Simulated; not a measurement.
# C2Tb, r2SCAN: a self-consistent calculation at fixed positions

Program: an electronic-structure code (development build), plane waves with its own PAW datasets. The cell is a slab in vacuum. It was generated, and needn't be a real material.

## Input

Lengths are in Å, energies in eV and positions fractional. Keys for the starting density, mixing and convergence are left out.

```yaml
crystal:
  lattice:
    - [3.695448, 0.0, 0.0]
    - [0.002223, -3.695458, 0.0]
    - [0.0, 0.0, 18.43919351]
  atoms:
    - { symbol: C, position: [0.761371, 0.742006, 0.53902539] }
    - { symbol: C, position: [0.700327, 0.733611, 0.46097461] }
    - { symbol: Tb, position: [0.28421, 0.258446, 0.4968731] }
kpoints:
  mp_grid: { grid: [5, 5, 1], shift: [0.0, 0.0, 0.0] }
magnetization:
  spin_polarized: false
scf:
  occupations: { method: fermi_dirac }
hamiltonian:
  pseudopotentials: { kind: paw }
  xc: r2scan
efield:
  axis: 3
  dipole_correction: true
  amplitude: -0.151
basis:
  ecutwfc: 500
```

## Result

- Free energy: -10452.8033 eV per cell, -3484.2678 eV per atom (its zero depends on the PAW datasets)
- Energy extrapolated to zero smearing: -10452.7147 eV per cell
- Valence electrons: 27
- k-points at the start of the run: 13
- Spin: not polarised

Electrons near each atom are the smooth valence density's integral over a sphere (radii in Å: C 1.06, Tb 1.40). The spheres may overlap, only waves up to 11 Å⁻¹ are summed, and the values aren't ionic charges.

| Atom | Electrons |
|---|---|
| C 1 | 3.81 |
| C 2 | 3.86 |
| Tb 3 | 16.76 |

Long-wave Fourier components of the smooth valence density, as its integral over the cell times exp(-iG·r), in electrons:

| h k l | d, Å | Re | Im |
|---|---|---|---|
| 0 0 1 | 18.439 | -26.3 | -0.35 |
| 0 0 2 | 9.220 | 24.3 | 0.67 |
| 0 0 3 | 6.146 | -21.5 | -0.95 |
| 0 0 4 | 4.610 | 18.3 | 1.18 |
| 0 1 0 | 3.696 | -1.17 | -7.34 |
| 1 0 0 | 3.695 | -3.54 | -7.22 |
| 0 0 5 | 3.688 | -15.1 | -1.35 |
| 0 1 1 | 3.623 | 0.88 | 7.56 |
| 0 1 -1 | 3.623 | 1.39 | 7.44 |
| 1 0 1 | 3.623 | 3.20 | 7.73 |
| 1 0 -1 | 3.623 | 3.76 | 7.00 |
| 0 1 2 | 3.430 | -0.56 | -8.03 |
| 0 1 -2 | 3.430 | -1.55 | -7.81 |
| 1 0 2 | 3.430 | -2.75 | -8.44 |

This state isn't known to be the ground state.
